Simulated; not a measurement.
# GaMn3I, a composed functional: a self-consistent calculation at fixed positions

Program: an electronic-structure code (development build), plane waves with its own PAW datasets. The cell is a known structure type with other elements put in, at an estimated volume. It was generated, and needn't be a real material.

## Input

Lengths are in Å, energies in eV and positions fractional. Keys for the starting density, mixing and convergence are left out.

```yaml
crystal:
  lattice:
    - [4.49811, 0.0, 0.0]
    - [0.0, 4.49811, 0.0]
    - [0.0, 0.0, 4.49811]
  atoms:
    - { symbol: Ga, position: [0.0, 0.0, 0.0] }
    - { symbol: Mn, position: [0.0, 0.5, 0.5] }
    - { symbol: Mn, position: [0.5, 0.0, 0.5] }
    - { symbol: Mn, position: [0.5, 0.5, 0.0] }
    - { symbol: I, position: [0.5, 0.5, 0.5] }
kpoints:
  mp_grid: { grid: [4, 4, 4], shift: [0.5, 0.5, 0.5] }
magnetization:
  spin_polarized: false
scf:
  occupations: { method: fermi_dirac, width: 0.0197 }
  lower_state_search: "off"
hamiltonian:
  pseudopotentials: { kind: paw }
  xc:
    exchange: { pbe: { weight: 1.0, kappa: 1.128, mu: 0.1521 } }
    correlation: pbesol
basis:
  ecutwfc: 420
```

## Result

- Free energy: -22854.0808 eV per cell, -4570.8162 eV per atom (its zero depends on the PAW datasets)
- Energy extrapolated to zero smearing: -22854.0702 eV per cell
- Valence electrons: 75
- k-points at the start of the run: 4
- Spin: not polarised

Electrons near each atom are the smooth valence density's integral over a sphere (radii in Å: Ga 1.40, Mn 1.40, I 1.40). The spheres may overlap, only waves up to 11 Å⁻¹ are summed, and the values aren't ionic charges.

| Atom | Electrons |
|---|---|
| Ga 1 | 11.62 |
| Mn 2 | 14.86 |
| Mn 3 | 14.86 |
| Mn 4 | 14.86 |
| I 5 | 16.21 |

Long-wave Fourier components of the smooth valence density, as its integral over the cell times exp(-iG·r), in electrons:

| h k l | d, Å | Re | Im |
|---|---|---|---|
| 0 0 1 | 4.498 | -14.8 | 0.00 |
| 0 1 0 | 4.498 | -14.8 | 0.00 |
| 1 0 0 | 4.498 | -14.8 | 0.00 |
| 0 1 1 | 3.181 | 9.02 | 0.00 |
| 0 1 -1 | 3.181 | 9.02 | 0.00 |
| 1 0 1 | 3.181 | 9.02 | 0.00 |
| 1 0 -1 | 3.181 | 9.02 | 0.00 |
| 1 1 0 | 3.181 | 9.02 | 0.00 |
| 1 -1 0 | 3.181 | 9.02 | 0.00 |
| 1 1 1 | 2.597 | 27.8 | 0.00 |
| 1 1 -1 | 2.597 | 27.8 | 0.00 |
| 1 -1 1 | 2.597 | 27.8 | 0.00 |
| 1 -1 -1 | 2.597 | 27.8 | 0.00 |
| 0 0 2 | 2.249 | 40.3 | 0.00 |

This state isn't known to be the ground state.
